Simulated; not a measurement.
# Mg4Ni4Ge4, a composed functional: a self-consistent calculation at fixed positions

Program: an electronic-structure code (development build), plane waves with its own PAW datasets. The cell is strained, with displaced atoms. It was generated, and needn't be a real material.

## Input

Lengths are in Å, energies in eV and positions fractional. Keys for the starting density, mixing and convergence are left out.

```yaml
crystal:
  lattice:
    - [6.534169, 0.002689, 0.030764]
    - [0.001691, 4.116767, 0.010781]
    - [0.03299, 0.018383, 7.014286]
  atoms:
    - { symbol: Mg, position: [0.019027, 0.256867, 0.674604] }
    - { symbol: Mg, position: [0.48277, 0.752074, 0.183148] }
    - { symbol: Mg, position: [0.514192, 0.267213, 0.813708] }
    - { symbol: Mg, position: [0.00258, 0.708379, 0.295971] }
    - { symbol: Ni, position: [0.356696, 0.29565, 0.426991] }
    - { symbol: Ni, position: [0.134564, 0.75728, 0.96861] }
    - { symbol: Ni, position: [0.86653, 0.223188, 0.044792] }
    - { symbol: Ni, position: [0.637018, 0.720119, 0.541795] }
    - { symbol: Ge, position: [0.211024, 0.257382, 0.083119] }
    - { symbol: Ge, position: [0.287097, 0.761151, 0.608781] }
    - { symbol: Ge, position: [0.708886, 0.20511, 0.358593] }
    - { symbol: Ge, position: [0.771815, 0.724663, 0.854607] }
kpoints:
  mp_grid: { grid: [3, 5, 3], shift: [0.0, 0.0, 0.5] }
magnetization:
  spin_polarized: false
scf:
  occupations: { method: fermi_dirac, width: 0.0186 }
  lower_state_search: "off"
hamiltonian:
  pseudopotentials: { kind: paw }
  xc: { exchange: rpbe, correlation: lyp }
basis:
  ecutwfc: 420
```

## Result

- Free energy: -48295.5890 eV per cell, -4024.6324 eV per atom (its zero depends on the PAW datasets)
- Energy extrapolated to zero smearing: -48295.5859 eV per cell
- Valence electrons: 168
- k-points at the start of the run: 23
- Spin: not polarised

Electrons near each atom are the smooth valence density's integral over a sphere (radii in Å: Mg 1.40, Ni 1.38, Ge 1.40). The spheres may overlap, only waves up to 11 Å⁻¹ are summed, and the values aren't ionic charges.

| Atom | Electrons |
|---|---|
| Mg 1 | 8.94 |
| Mg 2 | 9.02 |
| Mg 3 | 8.99 |
| Mg 4 | 8.99 |
| Ni 5 | 17.80 |
| Ni 6 | 17.92 |
| Ni 7 | 17.84 |
| Ni 8 | 17.84 |
| Ge 9 | 13.41 |
| Ge 10 | 13.16 |
| Ge 11 | 13.18 |
| Ge 12 | 13.16 |

Long-wave Fourier components of the smooth valence density, as its integral over the cell times exp(-iG·r), in electrons:

| h k l | d, Å | Re | Im |
|---|---|---|---|
| 0 0 1 | 7.014 | 2.79 | -3.18 |
| 1 0 0 | 6.534 | -0.35 | -1.72 |
| 1 0 1 | 4.803 | 31.7 | -0.90 |
| 1 0 -1 | 4.759 | 37.0 | -1.99 |
| 0 1 0 | 4.117 | -5.56 | 0.66 |
| 0 1 1 | 3.558 | -11.4 | -5.44 |
| 0 1 -1 | 3.542 | 23.2 | -2.27 |
| 0 0 2 | 3.507 | 28.9 | 0.91 |
| 1 1 0 | 3.484 | 3.58 | 1.64 |
| 1 -1 0 | 3.482 | 3.62 | 5.19 |
| 2 0 0 | 3.267 | -16.5 | -4.41 |
| 1 1 1 | 3.132 | 21.4 | -2.09 |
| 1 -1 1 | 3.119 | -9.63 | 2.50 |
| 1 -1 -1 | 3.118 | -17.3 | -8.46 |

This state isn't known to be the ground state.
